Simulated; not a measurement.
# Ru3Zr, PBE: a self-consistent calculation at fixed positions

Program: an electronic-structure code (development build), plane waves with its own PAW datasets. The cell is a known structure type with other elements put in, then strained and with its atoms displaced. It was generated, and needn't be a real material.

## Input

Lengths are in Å, energies in eV and positions fractional. Keys for the starting density, mixing and convergence are left out.

```yaml
crystal:
  lattice:
    - [3.917007, -0.018326, 0.024168]
    - [-0.018326, 3.87386, -0.00504]
    - [0.024168, -0.00504, 3.904545]
  atoms:
    - { symbol: Ru, position: [0.983264, 0.565339, 0.496579] }
    - { symbol: Ru, position: [0.488004, 0.988459, 0.512514] }
    - { symbol: Ru, position: [0.534018, 0.528682, 0.007241] }
    - { symbol: Zr, position: [0.024988, 0.0179, 0.009351] }
kpoints:
  mp_grid: { grid: [5, 5, 5], shift: [0.0, 0.0, 0.0] }
magnetization:
  spin_polarized: false
scf:
  occupations: { method: fermi_dirac, width: 0.0112 }
  lower_state_search: "off"
hamiltonian:
  pseudopotentials: { kind: paw }
  xc: pbe
basis:
  ecutwfc: 420
```

## Result

- Free energy: -21819.9155 eV per cell, -5454.9789 eV per atom (its zero depends on the PAW datasets)
- Energy extrapolated to zero smearing: -21819.9146 eV per cell
- Valence electrons: 60
- k-points at the start of the run: 63
- Spin: not polarised

Electrons near each atom are the smooth valence density's integral over a sphere (radii in Å: Ru 1.40, Zr 1.40). The spheres may overlap, only waves up to 11 Å⁻¹ are summed, and the values aren't ionic charges.

| Atom | Electrons |
|---|---|
| Ru 1 | 15.48 |
| Ru 2 | 15.45 |
| Ru 3 | 15.42 |
| Zr 4 | 10.52 |

Long-wave Fourier components of the smooth valence density, as its integral over the cell times exp(-iG·r), in electrons:

| h k l | d, Å | Re | Im |
|---|---|---|---|
| 1 0 0 | 3.917 | -3.88 | 1.63 |
| 0 0 1 | 3.904 | -3.99 | -0.33 |
| 0 1 0 | 3.874 | -2.92 | 6.79 |
| 1 0 1 | 2.782 | -3.33 | -0.03 |
| 1 -1 0 | 2.767 | -2.40 | -5.01 |
| 0 1 -1 | 2.753 | -4.19 | -4.17 |
| 1 0 -1 | 2.748 | -3.52 | 1.59 |
| 0 1 1 | 2.746 | -4.05 | -2.24 |
| 1 1 0 | 2.741 | -3.90 | -3.47 |
| 1 -1 1 | 2.269 | 23.9 | 2.09 |
| 1 1 1 | 2.251 | 23.5 | -5.67 |
| 1 -1 -1 | 2.247 | 23.7 | 3.97 |
| 1 1 -1 | 2.236 | 23.4 | -3.82 |
| 2 0 0 | 1.958 | 18.8 | -1.20 |

This state isn't known to be the ground state.
